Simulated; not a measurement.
# PtCdC6N6, r2SCAN: a self-consistent calculation at fixed positions

Program: an electronic-structure code (development build), plane waves with its own PAW datasets. The cell is strained, with displaced atoms. It was generated, and needn't be a real material.

## Input

Lengths are in Å, energies in eV and positions fractional. Keys for the starting density, mixing and convergence are left out.

```yaml
crystal:
  lattice:
    - [-0.13243733, 5.94513434, 5.78533087]
    - [5.51690807, 0.18253064, 5.4703629]
    - [5.6113276, 5.72458589, 0.08811111]
  atoms:
    - { symbol: Pt, position: [0.99722823, 0.00333274, 0.99542035] }
    - { symbol: Cd, position: [0.51427981, 0.49763742, 0.49687168] }
    - { symbol: C, position: [0.80945358, 0.18630267, 0.19169183] }
    - { symbol: C, position: [0.18832941, 0.81235404, 0.19124955] }
    - { symbol: C, position: [0.18064696, 0.82560104, 0.81318642] }
    - { symbol: C, position: [0.81383553, 0.19728038, 0.80414566] }
    - { symbol: C, position: [0.19420763, 0.18051976, 0.80693055] }
    - { symbol: C, position: [0.81863956, 0.81238417, 0.18471139] }
    - { symbol: "N", position: [0.7268626, 0.27451983, 0.28824174] }
    - { symbol: "N", position: [0.29289022, 0.71601328, 0.27389916] }
    - { symbol: "N", position: [0.27193306, 0.71966514, 0.70469531] }
    - { symbol: "N", position: [0.70674909, 0.29818428, 0.70791517] }
    - { symbol: "N", position: [0.27992349, 0.29079806, 0.72764693] }
    - { symbol: "N", position: [0.72414978, 0.70935471, 0.2768652] }
kpoints:
  mp_grid: { grid: [3, 3, 3], shift: [0.0, 0.0, 0.0] }
magnetization:
  spin_polarized: false
scf:
  occupations: { method: fermi_dirac }
  lower_state_search: "off"
hamiltonian:
  pseudopotentials: { kind: paw }
  xc: r2scan
basis:
  ecutwfc: 500
```

## Result

- Free energy: -24616.5600 eV per cell, -1758.3257 eV per atom (its zero depends on the PAW datasets)
- Energy extrapolated to zero smearing: -24616.5600 eV per cell
- Valence electrons: 92
- k-points at the start of the run: 14
- Spin: not polarised

Electrons near each atom are the smooth valence density's integral over a sphere (radii in Å: Pt 1.40, Cd 1.40, C 1.06, N 1.02). The spheres may overlap, only waves up to 11 Å⁻¹ are summed, and the values aren't ionic charges.

| Atom | Electrons |
|---|---|
| Pt 1 | 17.30 |
| Cd 2 | 18.44 |
| C 3 | 5.09 |
| C 4 | 4.85 |
| C 5 | 4.44 |
| C 6 | 4.50 |
| C 7 | 4.83 |
| C 8 | 4.85 |
| N 9 | 5.63 |
| N 10 | 5.49 |
| N 11 | 5.17 |
| N 12 | 5.28 |
| N 13 | 5.44 |
| N 14 | 5.46 |

Long-wave Fourier components of the smooth valence density, as its integral over the cell times exp(-iG·r), in electrons:

| h k l | d, Å | Re | Im |
|---|---|---|---|
| 1 0 0 | 6.782 | 0.65 | 1.83 |
| 1 1 1 | 6.571 | -1.11 | 1.16 |
| 0 0 1 | 6.441 | -0.28 | -0.01 |
| 0 1 0 | 6.294 | -0.31 | -0.64 |
| 1 0 1 | 5.732 | 51.2 | -1.02 |
| 0 1 1 | 5.627 | 51.1 | 0.81 |
| 1 1 0 | 5.570 | 50.9 | -1.63 |
| 2 1 1 | 4.144 | 20.2 | -0.83 |
| 1 0 -1 | 4.040 | 19.3 | -2.22 |
| 1 -1 0 | 4.025 | 19.9 | -2.12 |
| 1 1 2 | 4.007 | 20.1 | -0.79 |
| 1 2 1 | 3.881 | 20.4 | -1.25 |
| 0 1 -1 | 3.860 | 19.3 | -0.04 |
| 2 0 1 | 3.530 | 0.66 | 3.60 |

This state isn't known to be the ground state.
